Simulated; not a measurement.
# Y2Cl2Mo2O8, BLYP: a self-consistent calculation at fixed positions

Program: an electronic-structure code (development build), plane waves with its own PAW datasets. The cell is strained, with displaced atoms. It was generated, and needn't be a real material.

## Input

Lengths are in Å, energies in eV and positions fractional. Keys for the starting density, mixing and convergence are left out.

```yaml
crystal:
  lattice:
    - [4.976352, 3.444032, -0.097478]
    - [5.328203, -3.941546, -0.20869]
    - [2.225502, -0.198504, -6.976664]
  atoms:
    - { symbol: "Y", position: [0.189196, 0.223503, 0.880033] }
    - { symbol: "Y", position: [0.760271, 0.785377, 0.08513] }
    - { symbol: Cl, position: [0.96672, 0.001718, 0.253446] }
    - { symbol: Cl, position: [0.001326, 0.004481, 0.75974] }
    - { symbol: Mo, position: [0.404115, 0.362789, 0.246361] }
    - { symbol: Mo, position: [0.605175, 0.639805, 0.748177] }
    - { symbol: O, position: [0.308202, 0.266439, 0.553161] }
    - { symbol: O, position: [0.656652, 0.74892, 0.455797] }
    - { symbol: O, position: [0.448859, 0.459376, 0.782936] }
    - { symbol: O, position: [0.54804, 0.558309, 0.20475] }
    - { symbol: O, position: [0.472622, 0.906008, 0.865037] }
    - { symbol: O, position: [0.106283, 0.509076, 0.110176] }
    - { symbol: O, position: [0.45914, 0.126607, 0.144558] }
    - { symbol: O, position: [0.901339, 0.489768, 0.843478] }
kpoints:
  mp_grid: { grid: [3, 3, 3], shift: [0.5, 0.0, 0.0] }
magnetization:
  spin_polarized: false
scf:
  occupations: { method: fermi_dirac }
hamiltonian:
  pseudopotentials: { kind: paw }
  xc: blyp
basis:
  ecutwfc: 420
```

## Result

- Free energy: -24396.3334 eV per cell, -1742.5952 eV per atom (its zero depends on the PAW datasets)
- Energy extrapolated to zero smearing: -24396.3321 eV per cell
- Valence electrons: 112
- k-points at the start of the run: 14
- Spin: not polarised

Electrons near each atom are the smooth valence density's integral over a sphere (radii in Å: Y 1.40, Cl 1.28, Mo 1.40, O 0.95). The spheres may overlap, only waves up to 11 Å⁻¹ are summed, and the values aren't ionic charges.

| Atom | Electrons |
|---|---|
| Y 1 | 8.98 |
| Y 2 | 8.79 |
| Cl 3 | 6.19 |
| Cl 4 | 6.28 |
| Mo 5 | 13.28 |
| Mo 6 | 13.33 |
| O 7 | 5.48 |
| O 8 | 5.47 |
| O 9 | 5.79 |
| O 10 | 5.84 |
| O 11 | 5.64 |
| O 12 | 5.56 |
| O 13 | 5.68 |
| O 14 | 5.70 |

Long-wave Fourier components of the smooth valence density, as its integral over the cell times exp(-iG·r), in electrons:

| h k l | d, Å | Re | Im |
|---|---|---|---|
| 0 0 1 | 6.906 | 21.4 | 2.89 |
| 0 1 0 | 6.109 | -13.4 | -0.52 |
| 1 0 0 | 5.643 | -20.4 | -1.08 |
| 0 1 1 | 5.204 | -6.58 | -0.47 |
| 1 1 0 | 4.850 | -19.2 | -2.83 |
| 1 0 1 | 4.793 | 2.44 | 2.67 |
| 1 1 1 | 4.778 | 17.5 | -1.98 |
| 0 1 -1 | 4.131 | 3.56 | 1.32 |
| 1 0 -1 | 4.042 | 5.03 | -3.68 |
| 1 -1 0 | 3.679 | 42.0 | 3.13 |
| 1 1 -1 | 3.468 | -31.5 | 1.08 |
| 0 0 2 | 3.453 | -25.1 | -0.43 |
| 1 1 2 | 3.390 | -7.09 | 2.48 |
| 0 1 2 | 3.352 | 11.5 | 5.91 |

This state isn't known to be the ground state.
